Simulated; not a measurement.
# Zr4H2S2, PBEsol: a self-consistent calculation at fixed positions

Program: an electronic-structure code (development build), plane waves with its own PAW datasets. The cell is a known structure type with other elements put in, at an estimated volume. It was generated, and needn't be a real material.

## Input

Lengths are in Å, energies in eV and positions fractional. Keys for the starting density, mixing and convergence are left out.

```yaml
crystal:
  lattice:
    - [1.68914, 2.925674, 0.0]
    - [-1.68914, 2.925674, 0.0]
    - [0.0, 0.0, 12.046813]
  atoms:
    - { symbol: Zr, position: [0.33333, 0.33334, 0.099] }
    - { symbol: Zr, position: [0.66666, 0.66667, 0.599] }
    - { symbol: Zr, position: [0.33333, 0.33334, 0.401] }
    - { symbol: Zr, position: [0.66667, 0.66667, 0.901] }
    - { symbol: H, position: [0.0, 0.0, 0.0] }
    - { symbol: H, position: [0.0, 0.0, 0.5] }
    - { symbol: S, position: [0.66667, 0.66666, 0.25] }
    - { symbol: S, position: [0.33334, 0.33333, 0.75] }
kpoints:
  mp_grid: { grid: [6, 6, 2], shift: [0.0, 0.0, 0.5] }
magnetization:
  spin_polarized: false
scf:
  occupations: { method: fermi_dirac, width: 0.0156 }
  lower_state_search: "off"
hamiltonian:
  pseudopotentials: { kind: paw }
  xc: pbesol
basis:
  ecutwfc: 420
```

## Result

- Free energy: -18323.7759 eV per cell, -2290.4720 eV per atom (its zero depends on the PAW datasets)
- Energy extrapolated to zero smearing: -18323.7704 eV per cell
- Valence electrons: 62
- k-points at the start of the run: 7
- Spin: not polarised

Electrons near each atom are the smooth valence density's integral over a sphere (radii in Å: Zr 1.40, H 0.66, S 1.32). The spheres may overlap, only waves up to 11 Å⁻¹ are summed, and the values aren't ionic charges.

| Atom | Electrons |
|---|---|
| Zr 1 | 10.16 |
| Zr 2 | 10.16 |
| Zr 3 | 10.16 |
| Zr 4 | 10.16 |
| H 5 | 0.64 |
| H 6 | 0.64 |
| S 7 | 5.53 |
| S 8 | 5.53 |

Long-wave Fourier components of the smooth valence density, as its integral over the cell times exp(-iG·r), in electrons:

| h k l | d, Å | Re | Im |
|---|---|---|---|
| 0 0 2 | 6.023 | 4.69 | 0.00 |
| 0 0 4 | 3.012 | -12.1 | 0.00 |
| 1 1 0 | 2.926 | -12.8 | 0.00 |
| 0 1 0 | 2.926 | -12.8 | 0.00 |
| 1 0 0 | 2.926 | -12.8 | 0.00 |
| 1 1 1 | 2.843 | 7.06 | 0.00 |
| 1 1 -1 | 2.843 | -7.06 | 0.00 |
| 0 1 1 | 2.843 | -7.06 | 0.00 |
| 0 1 -1 | 2.843 | 7.06 | 0.00 |
| 1 0 1 | 2.843 | -7.06 | 0.00 |
| 1 0 -1 | 2.843 | 7.06 | 0.00 |
| 1 1 2 | 2.632 | -0.14 | 0.00 |
| 1 1 -2 | 2.632 | -0.14 | 0.00 |
| 0 1 2 | 2.632 | -0.14 | 0.00 |

This state isn't known to be the ground state.
